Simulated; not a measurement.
# Sn4Na3Tl4, PBE: a self-consistent calculation at fixed positions

Program: an electronic-structure code (development build), plane waves with its own PAW datasets. The cell is a crystal's, with a point defect. It was generated, and needn't be a real material.

## Input

Lengths are in Å, energies in eV and positions fractional. Keys for the starting density, mixing and convergence are left out.

```yaml
crystal:
  lattice:
    - [7.354021, -0.051601, 0.034496]
    - [-0.032779, 4.681795, -0.070704]
    - [0.037687, -0.1216, 7.954945]
  atoms:
    - { symbol: Sn, position: [0.322452, 0.224427, 0.410393] }
    - { symbol: Sn, position: [0.193412, 0.747503, 0.905523] }
    - { symbol: Sn, position: [0.791647, 0.261086, 0.075836] }
    - { symbol: Sn, position: [0.700097, 0.732482, 0.572778] }
    - { symbol: Na, position: [0.306673, 0.744275, 0.582191] }
    - { symbol: Na, position: [0.714263, 0.249016, 0.409563] }
    - { symbol: Na, position: [0.789625, 0.77194, 0.893739] }
    - { symbol: Tl, position: [0.005383, 0.24248, 0.709537] }
    - { symbol: Tl, position: [0.498662, 0.726889, 0.196518] }
    - { symbol: Tl, position: [0.497314, 0.238871, 0.813824] }
    - { symbol: Tl, position: [0.006819, 0.769375, 0.289075] }
kpoints:
  mp_grid: { grid: [3, 4, 3], shift: [0.0, 0.5, 0.0] }
magnetization:
  spin_polarized: false
scf:
  occupations: { method: fermi_dirac }
  lower_state_search: "off"
hamiltonian:
  pseudopotentials: { kind: paw }
  xc: pbe
basis:
  ecutwfc: 420
```

## Result

- Free energy: -74329.6706 eV per cell, -6757.2428 eV per atom (its zero depends on the PAW datasets)
- Energy extrapolated to zero smearing: -74329.5665 eV per cell
- Valence electrons: 135
- k-points at the start of the run: 18
- Spin: not polarised

Electrons near each atom are the smooth valence density's integral over a sphere (radii in Å: Sn 1.40, Na 1.40, Tl 1.40). The spheres may overlap, only waves up to 11 Å⁻¹ are summed, and the values aren't ionic charges.

| Atom | Electrons |
|---|---|
| Sn 1 | 12.23 |
| Sn 2 | 12.17 |
| Sn 3 | 12.26 |
| Sn 4 | 12.30 |
| Na 5 | 8.59 |
| Na 6 | 8.61 |
| Na 7 | 8.60 |
| Tl 8 | 11.30 |
| Tl 9 | 11.29 |
| Tl 10 | 11.29 |
| Tl 11 | 11.26 |

Long-wave Fourier components of the smooth valence density, as its integral over the cell times exp(-iG·r), in electrons:

| h k l | d, Å | Re | Im |
|---|---|---|---|
| 0 0 1 | 7.952 | -5.53 | 4.66 |
| 1 0 0 | 7.353 | -4.52 | 8.31 |
| 1 0 1 | 5.423 | 10.1 | 8.97 |
| 1 0 -1 | 5.374 | 2.40 | 2.91 |
| 0 1 0 | 4.680 | 1.36 | 7.55 |
| 0 1 -1 | 4.088 | -2.51 | 3.36 |
| 0 1 1 | 3.981 | 0.95 | 4.37 |
| 0 0 2 | 3.976 | -0.13 | 10.4 |
| 1 -1 0 | 3.973 | -5.75 | -4.82 |
| 1 1 0 | 3.924 | 9.47 | 1.24 |
| 2 0 0 | 3.677 | -13.7 | 4.61 |
| 1 -1 1 | 3.598 | -16.7 | 2.30 |
| 1 1 -1 | 3.548 | 12.3 | 10.2 |
| 1 -1 -1 | 3.511 | -9.43 | -3.05 |

This state isn't known to be the ground state.
